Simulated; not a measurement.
# Bi4P2S7Au2, PBE: a self-consistent calculation at fixed positions

Program: an electronic-structure code (development build), plane waves with its own PAW datasets. The cell is a crystal's, with a point defect. It was generated, and needn't be a real material.

## Input

Lengths are in Å, energies in eV and positions fractional. Keys for the starting density, mixing and convergence are left out.

```yaml
crystal:
  lattice:
    - [6.202417, -0.031381, -0.12014]
    - [-0.032492, 6.37245, -0.068887]
    - [-0.596943, -0.094362, 9.112751]
  atoms:
    - { symbol: Bi, position: [0.485206, 0.239828, 0.818629] }
    - { symbol: Bi, position: [0.561113, 0.77167, 0.142982] }
    - { symbol: P, position: [0.252555, 0.243902, 0.293757] }
    - { symbol: P, position: [0.75706, 0.718813, 0.706722] }
    - { symbol: S, position: [0.683967, 0.775513, 0.527687] }
    - { symbol: S, position: [0.93413, 0.009096, 0.731455] }
    - { symbol: S, position: [0.093767, 0.484456, 0.256189] }
    - { symbol: S, position: [0.082654, 0.96731, 0.225702] }
    - { symbol: S, position: [0.891295, 0.481228, 0.744175] }
    - { symbol: Au, position: [0.003223, 0.499395, 0.010741] }
    - { symbol: Au, position: [0.051033, 0.99615, 0.987412] }
    - { symbol: Bi, position: [0.831463, 0.241022, 0.484935] }
    - { symbol: Bi, position: [0.222746, 0.724587, 0.529916] }
    - { symbol: S, position: [0.520216, 0.278219, 0.164025] }
    - { symbol: S, position: [0.490133, 0.777435, 0.85234] }
kpoints:
  mp_grid: { grid: [3, 3, 2], shift: [0.0, 0.5, 0.5] }
magnetization:
  spin_polarized: false
scf:
  occupations: { method: fermi_dirac }
  lower_state_search: "off"
hamiltonian:
  pseudopotentials: { kind: paw }
  xc: pbe
basis:
  ecutwfc: 420
```

## Result

- Free energy: -83703.6153 eV per cell, -5580.2410 eV per atom (its zero depends on the PAW datasets)
- Energy extrapolated to zero smearing: -83703.4716 eV per cell
- Valence electrons: 150
- k-points at the start of the run: 9
- Spin: not polarised

Electrons near each atom are the smooth valence density's integral over a sphere (radii in Å: Bi 1.40, P 1.39, S 1.32, Au 1.40). The spheres may overlap, only waves up to 11 Å⁻¹ are summed, and the values aren't ionic charges.

| Atom | Electrons |
|---|---|
| Bi 1 | 12.60 |
| Bi 2 | 12.62 |
| P 3 | 5.44 |
| P 4 | 6.62 |
| S 5 | 5.93 |
| S 6 | 5.49 |
| S 7 | 5.84 |
| S 8 | 5.61 |
| S 9 | 5.89 |
| Au 10 | 17.86 |
| Au 11 | 17.98 |
| Bi 12 | 12.65 |
| Bi 13 | 12.64 |
| S 14 | 5.27 |
| S 15 | 5.28 |

Long-wave Fourier components of the smooth valence density, as its integral over the cell times exp(-iG·r), in electrons:

| h k l | d, Å | Re | Im |
|---|---|---|---|
| 0 0 1 | 9.098 | 21.0 | 3.84 |
| 0 1 0 | 6.371 | 1.34 | 4.49 |
| 1 0 0 | 6.181 | 21.8 | 1.07 |
| 1 0 -1 | 5.327 | 16.7 | -4.26 |
| 0 1 -1 | 5.273 | -0.28 | -2.96 |
| 0 1 1 | 5.166 | 5.14 | 1.35 |
| 1 0 1 | 4.922 | 0.60 | -8.20 |
| 0 0 2 | 4.549 | 20.8 | -7.33 |
| 1 -1 0 | 4.463 | -8.91 | 1.31 |
| 1 1 0 | 4.410 | 4.22 | -6.46 |
| 1 1 -1 | 4.092 | -9.01 | -7.92 |
| 1 -1 -1 | 4.082 | 2.43 | -9.22 |
| 1 -1 1 | 3.936 | 26.0 | -10.6 |
| 1 1 1 | 3.856 | -24.4 | 0.52 |

This state isn't known to be the ground state.
